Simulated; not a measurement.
# Zn2Pd2, PBE: a self-consistent calculation at fixed positions

Program: an electronic-structure code (development build), plane waves with its own PAW datasets. The cell is strained, with displaced atoms. It was generated, and needn't be a real material.

## Input

Lengths are in Å, energies in eV and positions fractional. Keys for the starting density, mixing and convergence are left out.

```yaml
crystal:
  lattice:
    - [3.941606, 0.135409, 0.099122]
    - [0.135409, 3.985395, 0.0887]
    - [0.080893, 0.072388, 3.360161]
  atoms:
    - { symbol: Zn, position: [0.004675, 0.436624, 0.516458] }
    - { symbol: Zn, position: [0.402644, 0.966287, 0.624407] }
    - { symbol: Pd, position: [0.018076, 0.062241, 0.067203] }
    - { symbol: Pd, position: [0.44102, 0.486854, 0.013365] }
kpoints:
  mp_grid: { grid: [5, 5, 5], shift: [0.5, 0.5, 0.5] }
magnetization:
  spin_polarized: false
scf:
  occupations: { method: fermi_dirac }
  lower_state_search: "off"
hamiltonian:
  pseudopotentials: { kind: paw }
  xc: pbe
basis:
  ecutwfc: 420
```

## Result

- Free energy: -20582.3352 eV per cell, -5145.5838 eV per atom (its zero depends on the PAW datasets)
- Energy extrapolated to zero smearing: -20582.3183 eV per cell
- Valence electrons: 60
- k-points at the start of the run: 63
- Spin: not polarised

Electrons near each atom are the smooth valence density's integral over a sphere (radii in Å: Zn 1.40, Pd 1.40). The spheres may overlap, only waves up to 11 Å⁻¹ are summed, and the values aren't ionic charges.

| Atom | Electrons |
|---|---|
| Zn 1 | 12.11 |
| Zn 2 | 12.19 |
| Pd 3 | 18.01 |
| Pd 4 | 17.73 |

Long-wave Fourier components of the smooth valence density, as its integral over the cell times exp(-iG·r), in electrons:

| h k l | d, Å | Re | Im |
|---|---|---|---|
| 0 1 0 | 3.976 | -0.48 | -8.18 |
| 1 0 0 | 3.932 | 2.59 | -12.4 |
| 0 0 1 | 3.355 | 8.95 | 1.00 |
| 1 1 0 | 2.894 | 6.74 | -9.63 |
| 1 -1 0 | 2.707 | 5.96 | 6.18 |
| 0 1 1 | 2.618 | -2.34 | -1.02 |
| 1 0 1 | 2.613 | -1.05 | -8.49 |
| 0 1 -1 | 2.513 | 2.65 | -4.03 |
| 1 0 -1 | 2.495 | -5.64 | 5.52 |
| 1 1 1 | 2.265 | 27.2 | -1.70 |
| 1 1 -1 | 2.124 | 20.6 | 13.1 |
| 1 -1 1 | 2.111 | 27.6 | -5.37 |
| 1 -1 -1 | 2.102 | 22.2 | 12.0 |
| 0 2 0 | 1.988 | 22.6 | 3.16 |

This state isn't known to be the ground state.
